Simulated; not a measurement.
# Tm4Pb2Pd4, PBE: a self-consistent calculation at fixed positions

Program: an electronic-structure code (development build), plane waves with its own PAW datasets. The cell is disordered. It was generated, and needn't be a real material.

## Input

Lengths are in Å, energies in eV and positions fractional. Keys for the starting density, mixing and convergence are left out.

```yaml
crystal:
  lattice:
    - [6.013087, -1.517951, 0.150131]
    - [-0.548643, 5.654245, 0.064793]
    - [0.140551, 1.043273, 7.017246]
  atoms:
    - { symbol: Tm, position: [0.468963, 0.28464, 0.012456] }
    - { symbol: Tm, position: [0.061905, 0.780557, 0.960978] }
    - { symbol: Tm, position: [0.368694, 0.644106, 0.660744] }
    - { symbol: Tm, position: [0.708538, 0.096669, 0.363172] }
    - { symbol: Pb, position: [0.807411, 0.542903, 0.601533] }
    - { symbol: Pb, position: [0.988459, 0.172272, 0.678735] }
    - { symbol: Pd, position: [0.001226, 0.253652, 0.028258] }
    - { symbol: Pd, position: [0.553816, 0.578712, 0.30844] }
    - { symbol: Pd, position: [0.404586, 0.160366, 0.63735] }
    - { symbol: Pd, position: [0.647063, 0.901624, 0.937568] }
kpoints:
  mp_grid: { grid: [3, 4, 3], shift: [0.5, 0.5, 0.5] }
magnetization:
  spin_polarized: false
scf:
  occupations: { method: fermi_dirac }
  lower_state_search: "off"
hamiltonian:
  pseudopotentials: { kind: paw }
  xc: pbe
basis:
  ecutwfc: 420
```

## Result

- Free energy: -103351.1343 eV per cell, -10335.1134 eV per atom (its zero depends on the PAW datasets)
- Energy extrapolated to zero smearing: -103350.3942 eV per cell
- Valence electrons: 192
- k-points at the start of the run: 18
- Spin: not polarised

Electrons near each atom are the smooth valence density's integral over a sphere (radii in Å: Tm 1.40, Pb 1.40, Pd 1.40). The spheres may overlap, only waves up to 11 Å⁻¹ are summed, and the values aren't ionic charges.

| Atom | Electrons |
|---|---|
| Tm 1 | 21.00 |
| Tm 2 | 20.96 |
| Tm 3 | 21.10 |
| Tm 4 | 21.03 |
| Pb 5 | 12.32 |
| Pb 6 | 12.45 |
| Pd 7 | 17.43 |
| Pd 8 | 17.29 |
| Pd 9 | 17.47 |
| Pd 10 | 17.38 |

Long-wave Fourier components of the smooth valence density, as its integral over the cell times exp(-iG·r), in electrons:

| h k l | d, Å | Re | Im |
|---|---|---|---|
| 0 0 1 | 6.995 | 16.2 | 24.2 |
| 1 0 0 | 5.829 | -26.4 | 13.6 |
| 0 1 0 | 5.273 | 4.92 | -14.8 |
| 1 -1 0 | 4.815 | 4.37 | 11.6 |
| 1 0 1 | 4.626 | 47.7 | -1.14 |
| 0 1 1 | 4.598 | 1.74 | 0.26 |
| 1 0 -1 | 4.343 | -6.72 | -16.1 |
| 1 -1 -1 | 4.166 | 3.13 | -8.88 |
| 0 1 -1 | 3.907 | 20.7 | -1.10 |
| 1 -1 1 | 3.792 | 11.7 | -15.0 |
| 0 0 2 | 3.497 | 28.8 | -7.50 |
| 1 1 0 | 3.378 | 15.9 | 18.2 |
| 1 1 1 | 3.230 | -3.21 | 11.9 |
| 0 1 2 | 3.170 | -5.14 | 12.2 |

This state isn't known to be the ground state.
